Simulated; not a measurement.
# CuH4, a composed functional: a self-consistent calculation at fixed positions

Program: an electronic-structure code (development build), plane waves with its own PAW datasets. The system is an isolated atom, molecule or cluster in a periodic box.

## Input

Lengths are in Å, energies in eV and positions fractional. Keys for the starting density, mixing and convergence are left out.

```yaml
crystal:
  lattice:
    - [12.168449, 0.0, 0.0]
    - [0.0, 12.168449, 0.0]
    - [0.0, 0.0, 12.168449]
  atoms:
    - { symbol: Cu, position: [0.5, 0.5, 0.5] }
    - { symbol: H, position: [0.576982382, 0.576982382, 0.576982382] }
    - { symbol: H, position: [0.576982382, 0.423017618, 0.423017618] }
    - { symbol: H, position: [0.423017618, 0.576982382, 0.423017618] }
    - { symbol: H, position: [0.423017618, 0.423017618, 0.576982382] }
kpoints:
  mp_grid: { grid: [1, 1, 1], shift: [0.0, 0.0, 0.0] }
magnetization:
  spin_polarized: false
scf:
  occupations: { method: gaussian, width: 0.0307 }
  lower_state_search: "off"
hamiltonian:
  pseudopotentials: { kind: paw }
  xc: { exchange: r2scan, correlation: pbe }
basis:
  ecutwfc: 500
```

## Result

- Free energy: -6686.3217 eV per cell, -1337.2643 eV per atom (its zero depends on the PAW datasets)
- Energy extrapolated to zero smearing: -6686.2957 eV per cell
- Valence electrons: 23
- k-points at the start of the run: 1
- Spin: not polarised

Electrons near each atom are the smooth valence density's integral over a sphere (radii in Å: Cu 1.40, H 0.66). The spheres may overlap, only waves up to 11 Å⁻¹ are summed, and the values aren't ionic charges.

| Atom | Electrons |
|---|---|
| Cu 1 | 18.61 |
| H 2 | 0.58 |
| H 3 | 0.58 |
| H 4 | 0.58 |
| H 5 | 0.58 |

Long-wave Fourier components of the smooth valence density, as its integral over the cell times exp(-iG·r), in electrons:

| h k l | d, Å | Re | Im |
|---|---|---|---|
| 0 0 1 | 12.168 | -22.0 | 0.00 |
| 0 1 0 | 12.168 | -22.0 | 0.00 |
| 1 0 0 | 12.168 | -22.0 | 0.00 |
| 0 1 1 | 8.604 | 21.2 | 0.00 |
| 0 1 -1 | 8.604 | 21.2 | 0.00 |
| 1 0 1 | 8.604 | 21.2 | 0.00 |
| 1 0 -1 | 8.604 | 21.2 | 0.00 |
| 1 1 0 | 8.604 | 21.2 | 0.00 |
| 1 -1 0 | 8.604 | 21.2 | 0.00 |
| 1 1 1 | 7.026 | -20.4 | -0.38 |
| 1 1 -1 | 7.026 | -20.4 | 0.38 |
| 1 -1 1 | 7.026 | -20.4 | 0.38 |
| 1 -1 -1 | 7.026 | -20.4 | -0.38 |
| 0 0 2 | 6.084 | 19.6 | 0.00 |

This state isn't known to be the ground state.
